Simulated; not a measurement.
# Rh4Hf4, PBE: a self-consistent calculation at fixed positions

Program: an electronic-structure code (development build), plane waves with its own PAW datasets. The cell is strained, with displaced atoms. It was generated, and needn't be a real material.

## Input

Lengths are in Å, energies in eV and positions fractional. Keys for the starting density, mixing and convergence are left out.

```yaml
crystal:
  lattice:
    - [6.53911, -0.022705, -0.024712]
    - [-0.022705, 6.577325, 0.09903]
    - [-0.012356, 0.049515, 3.281298]
  atoms:
    - { symbol: Rh, position: [0.234712, 0.222604, 0.551404] }
    - { symbol: Rh, position: [0.23077, 0.774681, 0.496366] }
    - { symbol: Rh, position: [0.750836, 0.267808, 0.509537] }
    - { symbol: Rh, position: [0.746642, 0.75428, 0.438887] }
    - { symbol: Hf, position: [0.996291, 0.049408, 0.039991] }
    - { symbol: Hf, position: [0.005277, 0.489095, 0.019495] }
    - { symbol: Hf, position: [0.469833, 0.970539, 0.092532] }
    - { symbol: Hf, position: [0.463641, 0.483052, 0.070696] }
kpoints:
  mp_grid: { grid: [3, 3, 6], shift: [0.0, 0.0, 0.5] }
magnetization:
  spin_polarized: false
scf:
  occupations: { method: fermi_dirac }
  lower_state_search: "off"
hamiltonian:
  pseudopotentials: { kind: paw }
  xc: pbe
basis:
  ecutwfc: 420
```

## Result

- Free energy: -88501.9003 eV per cell, -11062.7375 eV per atom (its zero depends on the PAW datasets)
- Energy extrapolated to zero smearing: -88501.7904 eV per cell
- Valence electrons: 172
- k-points at the start of the run: 27
- Spin: not polarised

Electrons near each atom are the smooth valence density's integral over a sphere (radii in Å: Rh 1.40, Hf 1.40). The spheres may overlap, only waves up to 11 Å⁻¹ are summed, and the values aren't ionic charges.

| Atom | Electrons |
|---|---|
| Rh 1 | 16.66 |
| Rh 2 | 16.50 |
| Rh 3 | 16.39 |
| Rh 4 | 16.25 |
| Hf 5 | 24.26 |
| Hf 6 | 24.07 |
| Hf 7 | 24.21 |
| Hf 8 | 23.97 |

Long-wave Fourier components of the smooth valence density, as its integral over the cell times exp(-iG·r), in electrons:

| h k l | d, Å | Re | Im |
|---|---|---|---|
| 0 1 0 | 6.575 | 2.38 | -6.82 |
| 1 0 0 | 6.539 | 4.10 | -9.80 |
| 1 -1 0 | 4.652 | -0.67 | 6.16 |
| 1 1 0 | 4.621 | -0.19 | -13.4 |
| 0 2 0 | 3.288 | 23.7 | 5.20 |
| 0 0 1 | 3.280 | 23.3 | -25.2 |
| 2 0 0 | 3.269 | 24.6 | 9.23 |
| 0 1 1 | 2.971 | 2.86 | -8.74 |
| 1 -2 0 | 2.945 | -2.12 | 9.22 |
| 1 0 -1 | 2.941 | -0.58 | -16.7 |
| 2 -1 0 | 2.935 | -3.67 | 4.93 |
| 1 2 0 | 2.929 | -4.04 | -25.1 |
| 1 0 1 | 2.923 | 5.43 | 4.16 |
| 2 1 0 | 2.920 | -1.96 | -5.19 |

This state isn't known to be the ground state.
